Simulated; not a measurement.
# Sm4Fe8, r2SCAN +U: a self-consistent calculation at fixed positions

Program: an electronic-structure code (development build), plane waves with its own PAW datasets. The cell matches entry 1523022 of the Crystallography Open Database, at 1.048 times its volume per atom.

## Input

Lengths are in Å, energies in eV and positions fractional. Keys for the starting density, mixing and convergence are left out.

```yaml
crystal:
  lattice:
    - [0.0, 7.83078479, 7.83078479]
    - [3.9153924, 0.0, 3.9153924]
    - [3.9153924, 3.9153924, 0.0]
  atoms:
    - { symbol: Sm, position: [0.0, 0.0, 0.0], spin: 5.0 }
    - { symbol: Sm, position: [0.5, 0.0, 0.0], spin: -5.0 }
    - { symbol: Sm, position: [0.125, 0.25, 0.25], spin: 5.0 }
    - { symbol: Sm, position: [0.625, 0.25, 0.25], spin: -5.0 }
    - { symbol: Fe, position: [0.3125, 0.625, 0.625], spin: 4.0 }
    - { symbol: Fe, position: [0.8125, 0.625, 0.625], spin: -4.0 }
    - { symbol: Fe, position: [0.0625, 0.625, 0.625], spin: 4.0 }
    - { symbol: Fe, position: [0.5625, 0.625, 0.625], spin: -4.0 }
    - { symbol: Fe, position: [0.3125, 0.625, 0.125], spin: 4.0 }
    - { symbol: Fe, position: [0.8125, 0.625, 0.125], spin: -4.0 }
    - { symbol: Fe, position: [0.3125, 0.125, 0.625], spin: 4.0 }
    - { symbol: Fe, position: [0.8125, 0.125, 0.625], spin: -4.0 }
kpoints:
  mp_grid: { grid: [2, 4, 4], shift: [0.0, 0.0, 0.0] }
magnetization:
  spin_polarized: true
scf:
  occupations: { method: cold, width: 0.0196 }
hamiltonian:
  pseudopotentials: { kind: paw }
  xc: r2scan
  hubbard:
    projectors: all-electron-ortho-atomic
    sites:
      - { species: Fe, l: d, u_eff: 3.1 }
      - { species: Sm, l: f, u_eff: 5.27 }
basis:
  ecutwfc: 500
```

## Result

- Free energy: -68902.2411 eV per cell, -5741.8534 eV per atom (its zero depends on the PAW datasets)
- Energy extrapolated to zero smearing: -68902.2413 eV per cell
- Valence electrons: 192
- k-points at the start of the run: 20 (the crystal's symmetry wasn't imposed)
- Spin: collinear
- Total spin moment of the cell: about 0.4 μB

Electrons near each atom are the smooth valence density's integral over a sphere (radii in Å: Sm 1.40, Fe 1.40). The spheres may overlap, only waves up to 11 Å⁻¹ are summed, and the values aren't ionic charges. The spin moments are the program's own, from other spheres that don't overlap.

| Atom | Electrons | Spin moment, μB |
|---|---|---|
| Sm 1 | 13.93 | 6.01 |
| Sm 2 | 13.93 | -5.99 |
| Sm 3 | 13.93 | 5.98 |
| Sm 4 | 13.93 | -5.95 |
| Fe 5 | 15.30 | 3.12 |
| Fe 6 | 15.30 | -3.08 |
| Fe 7 | 15.32 | 3.08 |
| Fe 8 | 15.33 | -3.05 |
| Fe 9 | 15.33 | 3.04 |
| Fe 10 | 15.33 | -2.96 |
| Fe 11 | 15.33 | 3.03 |
| Fe 12 | 15.34 | -2.95 |

Long-wave Fourier components of the smooth valence density, as its integral over the cell times exp(-iG·r), in electrons:

| h k l | d, Å | Re | Im |
|---|---|---|---|
| 0 0 1 | 4.521 | -14.8 | 14.8 |
| 0 1 0 | 4.521 | -14.8 | 14.8 |
| 2 1 1 | 4.521 | -14.9 | -14.9 |
| 2 0 0 | 4.521 | -14.9 | 14.9 |
| 0 1 1 | 3.915 | 0.04 | 0.12 |
| 2 0 1 | 3.915 | 0.02 | -0.03 |
| 3 1 1 | 3.593 | 0.03 | -0.03 |
| 1 -1 -1 | 3.014 | 0.02 | -0.01 |
| 3 0 0 | 3.014 | -0.07 | 0.00 |
| 2 1 2 | 2.769 | 32.8 | 0.00 |
| 2 2 1 | 2.769 | 32.7 | 0.03 |
| 0 1 -1 | 2.769 | 32.6 | 0.01 |
| 2 0 -1 | 2.769 | 32.6 | 0.03 |
| 2 -1 0 | 2.769 | 32.5 | 0.05 |

This state isn't known to be the ground state. An open f shell has many self-consistent states, and a run often ends in a higher one.
